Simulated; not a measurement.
# Nb6In2, r2SCAN: a self-consistent calculation at fixed positions

Program: an electronic-structure code (development build), plane waves with its own PAW datasets. The cell matches entry 1538629 of the Crystallography Open Database, at 1.006 times its volume per atom.

## Input

Lengths are in Å, energies in eV and positions fractional. Keys for the starting density, mixing and convergence are left out.

```yaml
crystal:
  lattice:
    - [5.3126727, 0.0, 0.0]
    - [0.0, 5.3126727, 0.0]
    - [0.0, 0.0, 5.3126727]
  atoms:
    - { symbol: Nb, position: [0.25, 0.0, 0.5] }
    - { symbol: Nb, position: [0.5, 0.75, 0.0] }
    - { symbol: Nb, position: [0.75, 0.0, 0.5] }
    - { symbol: Nb, position: [0.5, 0.25, 0.0] }
    - { symbol: Nb, position: [0.0, 0.5, 0.75] }
    - { symbol: Nb, position: [0.0, 0.5, 0.25] }
    - { symbol: In, position: [0.0, 0.0, 0.0] }
    - { symbol: In, position: [0.5, 0.5, 0.5] }
kpoints:
  mp_grid: { grid: [4, 4, 4], shift: [0.0, 0.0, 0.0] }
magnetization:
  spin_polarized: false
scf:
  occupations: { method: fermi_dirac }
  lower_state_search: "off"
hamiltonian:
  pseudopotentials: { kind: paw }
  xc: r2scan
basis:
  ecutwfc: 500
```

## Result

- Free energy: -38606.0078 eV per cell, -4825.7510 eV per atom (its zero depends on the PAW datasets)
- Energy extrapolated to zero smearing: -38605.8333 eV per cell
- Valence electrons: 104
- k-points at the start of the run: 10
- Spin: not polarised

Electrons near each atom are the smooth valence density's integral over a sphere (radii in Å: Nb 1.40, In 1.40). The spheres may overlap, only waves up to 11 Å⁻¹ are summed, and the values aren't ionic charges.

| Atom | Electrons |
|---|---|
| Nb 1 | 11.37 |
| Nb 2 | 11.37 |
| Nb 3 | 11.37 |
| Nb 4 | 11.37 |
| Nb 5 | 11.37 |
| Nb 6 | 11.37 |
| In 7 | 11.85 |
| In 8 | 11.85 |

Long-wave Fourier components of the smooth valence density, as its integral over the cell times exp(-iG·r), in electrons:

| h k l | d, Å | Re | Im |
|---|---|---|---|
| 0 1 1 | 3.757 | 1.19 | 0.00 |
| 0 1 -1 | 3.757 | 1.19 | 0.00 |
| 1 0 1 | 3.757 | 1.19 | 0.00 |
| 1 0 -1 | 3.757 | 1.19 | 0.00 |
| 1 1 0 | 3.757 | 1.19 | 0.00 |
| 1 -1 0 | 3.757 | 1.19 | 0.00 |
| 0 0 2 | 2.656 | 25.1 | 0.00 |
| 0 2 0 | 2.656 | 25.1 | 0.00 |
| 2 0 0 | 2.656 | 25.1 | 0.00 |
| 0 1 2 | 2.376 | 19.7 | 0.00 |
| 0 1 -2 | 2.376 | 19.7 | 0.00 |
| 0 2 1 | 2.376 | -19.7 | 0.00 |
| 0 2 -1 | 2.376 | -19.7 | 0.00 |
| 1 0 2 | 2.376 | -19.7 | 0.00 |

This state isn't known to be the ground state.
